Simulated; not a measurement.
# F6Y2Ni2, r2SCAN: a self-consistent calculation at fixed positions

Program: an electronic-structure code (development build), plane waves with its own PAW datasets. The cell is a known structure type with other elements put in, at an estimated volume. It was generated, and needn't be a real material.

## Input

Lengths are in Å, energies in eV and positions fractional. Keys for the starting density, mixing and convergence are left out.

```yaml
crystal:
  lattice:
    - [3.072886, 0.0, 0.0]
    - [1.536443, -5.106803, 0.0]
    - [0.0, 0.0, -7.51596]
  atoms:
    - { symbol: F, position: [0.9251, 0.1498, 0.75] }
    - { symbol: F, position: [0.0749, 0.8502, 0.25] }
    - { symbol: F, position: [0.6245, 0.751, 0.9431] }
    - { symbol: F, position: [0.3755, 0.249, 0.4431] }
    - { symbol: F, position: [0.3755, 0.249, 0.0569] }
    - { symbol: F, position: [0.6245, 0.751, 0.5569] }
    - { symbol: "Y", position: [0.2558, 0.4884, 0.75] }
    - { symbol: "Y", position: [0.7442, 0.5116, 0.25] }
    - { symbol: Ni, position: [0.0, 0.0, 0.0] }
    - { symbol: Ni, position: [0.0, 0.0, 0.5] }
kpoints:
  mp_grid: { grid: [6, 4, 3], shift: [0.5, 0.0, 0.5] }
magnetization:
  spin_polarized: false
scf:
  occupations: { method: fermi_dirac }
  lower_state_search: "off"
hamiltonian:
  pseudopotentials: { kind: paw }
  xc: r2scan
basis:
  ecutwfc: 500
```

## Result

- Free energy: -24272.8757 eV per cell, -2427.2876 eV per atom (its zero depends on the PAW datasets)
- Energy extrapolated to zero smearing: -24272.7319 eV per cell
- Valence electrons: 100
- k-points at the start of the run: 24
- Spin: not polarised

Electrons near each atom are the smooth valence density's integral over a sphere (radii in Å: F 0.96, Y 1.40, Ni 1.38). The spheres may overlap, only waves up to 11 Å⁻¹ are summed, and the values aren't ionic charges.

| Atom | Electrons |
|---|---|
| F 1 | 6.80 |
| F 2 | 6.80 |
| F 3 | 6.77 |
| F 4 | 6.77 |
| F 5 | 6.77 |
| F 6 | 6.77 |
| Y 7 | 8.93 |
| Y 8 | 8.93 |
| Ni 9 | 17.95 |
| Ni 10 | 17.95 |

Long-wave Fourier components of the smooth valence density, as its integral over the cell times exp(-iG·r), in electrons:

| h k l | d, Å | Re | Im |
|---|---|---|---|
| 0 1 0 | 5.107 | 24.0 | 0.00 |
| 0 1 1 | 4.224 | 2.38 | 0.00 |
| 0 1 -1 | 4.224 | -2.38 | 0.00 |
| 0 0 2 | 3.758 | 22.8 | 0.00 |
| 0 1 2 | 3.027 | 32.0 | 0.00 |
| 0 1 -2 | 3.027 | 32.0 | 0.00 |
| 1 0 0 | 2.943 | 21.2 | 0.00 |
| 1 1 0 | 2.943 | 21.2 | 0.00 |
| 1 0 1 | 2.740 | -0.67 | 0.00 |
| 1 0 -1 | 2.740 | 0.67 | 0.00 |
| 1 1 1 | 2.740 | 0.67 | 0.00 |
| 1 1 -1 | 2.740 | -0.67 | 0.00 |
| 0 2 0 | 2.553 | 11.1 | 0.00 |
| 0 2 1 | 2.418 | 7.78 | 0.00 |

This state isn't known to be the ground state.
